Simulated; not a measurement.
# Pb4As2O6Cl4, a composed functional: a self-consistent calculation at fixed positions

Program: an electronic-structure code (development build), plane waves with its own PAW datasets. The cell is a known structure type with other elements put in, at an estimated volume, with no exact symmetry. It was generated, and needn't be a real material.

## Input

Lengths are in Å, energies in eV and positions fractional. Keys for the starting density, mixing and convergence are left out.

```yaml
crystal:
  lattice:
    - [6.35524211, 0.08129184, 0.0254289]
    - [0.07006816, 5.50574698, 0.03180208]
    - [-0.07409045, 0.05206817, 9.36174598]
  atoms:
    - { symbol: Pb, position: [0.277615, 0.259639, 0.443196] }
    - { symbol: Pb, position: [0.720836, 0.724077, 0.557331] }
    - { symbol: Pb, position: [0.534532, 0.239325, 0.837114] }
    - { symbol: Pb, position: [0.46237, 0.757002, 0.17137] }
    - { symbol: As, position: [0.778931, 0.244078, 0.315982] }
    - { symbol: As, position: [0.2124, 0.735262, 0.684861] }
    - { symbol: O, position: [0.73428, 0.247922, 0.126612] }
    - { symbol: O, position: [0.25834, 0.74941, 0.876927] }
    - { symbol: O, position: [0.599238, 0.005259, 0.352452] }
    - { symbol: O, position: [0.396481, 0.519174, 0.647549] }
    - { symbol: O, position: [0.388993, 0.99929, 0.644433] }
    - { symbol: O, position: [0.592867, 0.487902, 0.356151] }
    - { symbol: Cl, position: [0.242395, 0.236273, 0.090267] }
    - { symbol: Cl, position: [0.779733, 0.751114, 0.902482] }
    - { symbol: Cl, position: [0.886735, 0.23926, 0.667319] }
    - { symbol: Cl, position: [0.118077, 0.749218, 0.332707] }
kpoints:
  mp_grid: { grid: [3, 3, 2], shift: [0.5, 0.5, 0.0] }
magnetization:
  spin_polarized: false
scf:
  occupations: { method: fermi_dirac }
  lower_state_search: "off"
hamiltonian:
  pseudopotentials: { kind: paw }
  xc: { exchange: slater, correlation: lda }
basis:
  ecutwfc: 420
```

## Result

- Free energy: -63464.3513 eV per cell, -3966.5220 eV per atom (its zero depends on the PAW datasets)
- Energy extrapolated to zero smearing: -63464.1862 eV per cell
- Valence electrons: 150
- k-points at the start of the run: 10
- Spin: not polarised

Electrons near each atom are the smooth valence density's integral over a sphere (radii in Å: Pb 1.40, As 1.40, O 0.95, Cl 1.28). The spheres may overlap, only waves up to 11 Å⁻¹ are summed, and the values aren't ionic charges.

| Atom | Electrons |
|---|---|
| Pb 1 | 11.81 |
| Pb 2 | 11.80 |
| Pb 3 | 11.77 |
| Pb 4 | 11.82 |
| As 5 | 15.10 |
| As 6 | 15.18 |
| O 7 | 5.50 |
| O 8 | 5.47 |
| O 9 | 5.66 |
| O 10 | 5.75 |
| O 11 | 5.59 |
| O 12 | 5.66 |
| Cl 13 | 6.06 |
| Cl 14 | 6.04 |
| Cl 15 | 6.16 |
| Cl 16 | 6.17 |

Long-wave Fourier components of the smooth valence density, as its integral over the cell times exp(-iG·r), in electrons:

| h k l | d, Å | Re | Im |
|---|---|---|---|
| 0 0 1 | 9.361 | -24.0 | -0.09 |
| 1 0 0 | 6.354 | -29.9 | -0.98 |
| 0 1 0 | 5.504 | -0.91 | -0.04 |
| 1 0 -1 | 5.267 | -18.3 | -1.88 |
| 1 0 1 | 5.247 | 14.5 | 1.98 |
| 0 1 1 | 4.769 | -13.8 | -2.04 |
| 0 1 -1 | 4.721 | 20.3 | 1.34 |
| 0 0 2 | 4.681 | -18.1 | 0.73 |
| 1 1 0 | 4.214 | 15.7 | 1.77 |
| 1 -1 0 | 4.109 | -16.4 | -0.88 |
| 1 1 1 | 3.851 | -6.97 | 0.41 |
| 1 1 -1 | 3.834 | 17.1 | 1.70 |
| 1 -1 -1 | 3.778 | -18.8 | -1.41 |
| 1 0 -2 | 3.776 | 16.9 | 0.32 |

This state isn't known to be the ground state.
